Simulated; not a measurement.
# Fe2Ge2Er, PBEsol: a self-consistent calculation at fixed positions

Program: an electronic-structure code (development build), plane waves with its own PAW datasets. The cell is strained, with displaced atoms. It was generated, and needn't be a real material.

## Input

Lengths are in Å, energies in eV and positions fractional. Keys for the starting density, mixing and convergence are left out.

```yaml
crystal:
  lattice:
    - [-0.006947, 3.912339, 0.001942]
    - [3.8713, -0.006947, 0.014237]
    - [1.913318, 1.950124, -5.083934]
  atoms:
    - { symbol: Fe, position: [0.731363, 0.237953, 0.499011] }
    - { symbol: Fe, position: [0.248952, 0.788669, 0.501996] }
    - { symbol: Ge, position: [0.354171, 0.363231, 0.264215] }
    - { symbol: Ge, position: [0.633599, 0.613281, 0.759454] }
    - { symbol: Er, position: [0.018413, 0.994987, 0.00551] }
kpoints:
  mp_grid: { grid: [5, 5, 4], shift: [0.0, 0.5, 0.5] }
magnetization:
  spin_polarized: false
scf:
  occupations: { method: fermi_dirac }
  lower_state_search: "off"
hamiltonian:
  pseudopotentials: { kind: paw }
  xc: pbesol
basis:
  ecutwfc: 420
```

## Result

- Free energy: -29379.3042 eV per cell, -5875.8608 eV per atom (its zero depends on the PAW datasets)
- Energy extrapolated to zero smearing: -29378.9581 eV per cell
- Valence electrons: 82
- k-points at the start of the run: 50
- Spin: not polarised

Electrons near each atom are the smooth valence density's integral over a sphere (radii in Å: Fe 1.40, Ge 1.40, Er 1.40). The spheres may overlap, only waves up to 11 Å⁻¹ are summed, and the values aren't ionic charges.

| Atom | Electrons |
|---|---|
| Fe 1 | 16.10 |
| Fe 2 | 16.18 |
| Ge 3 | 13.66 |
| Ge 4 | 13.46 |
| Er 5 | 20.07 |

Long-wave Fourier components of the smooth valence density, as its integral over the cell times exp(-iG·r), in electrons:

| h k l | d, Å | Re | Im |
|---|---|---|---|
| 0 0 1 | 5.092 | -10.1 | -0.53 |
| 1 0 0 | 3.653 | 1.11 | -2.52 |
| 1 0 1 | 3.651 | 1.47 | -1.77 |
| 0 1 0 | 3.627 | 5.19 | -0.94 |
| 0 1 1 | 3.610 | -2.89 | 0.33 |
| 1 -1 0 | 2.757 | 10.5 | -5.84 |
| 1 1 1 | 2.747 | 10.7 | -0.39 |
| 1 0 -1 | 2.565 | 27.5 | 0.55 |
| 1 0 2 | 2.563 | 22.8 | -3.77 |
| 0 1 -1 | 2.562 | 22.3 | 2.98 |
| 0 0 2 | 2.546 | 16.0 | 1.60 |
| 0 1 2 | 2.543 | 29.2 | -1.76 |
| 1 -1 1 | 2.429 | 33.0 | 0.45 |
| 1 1 0 | 2.424 | 30.1 | -1.65 |

This state isn't known to be the ground state.
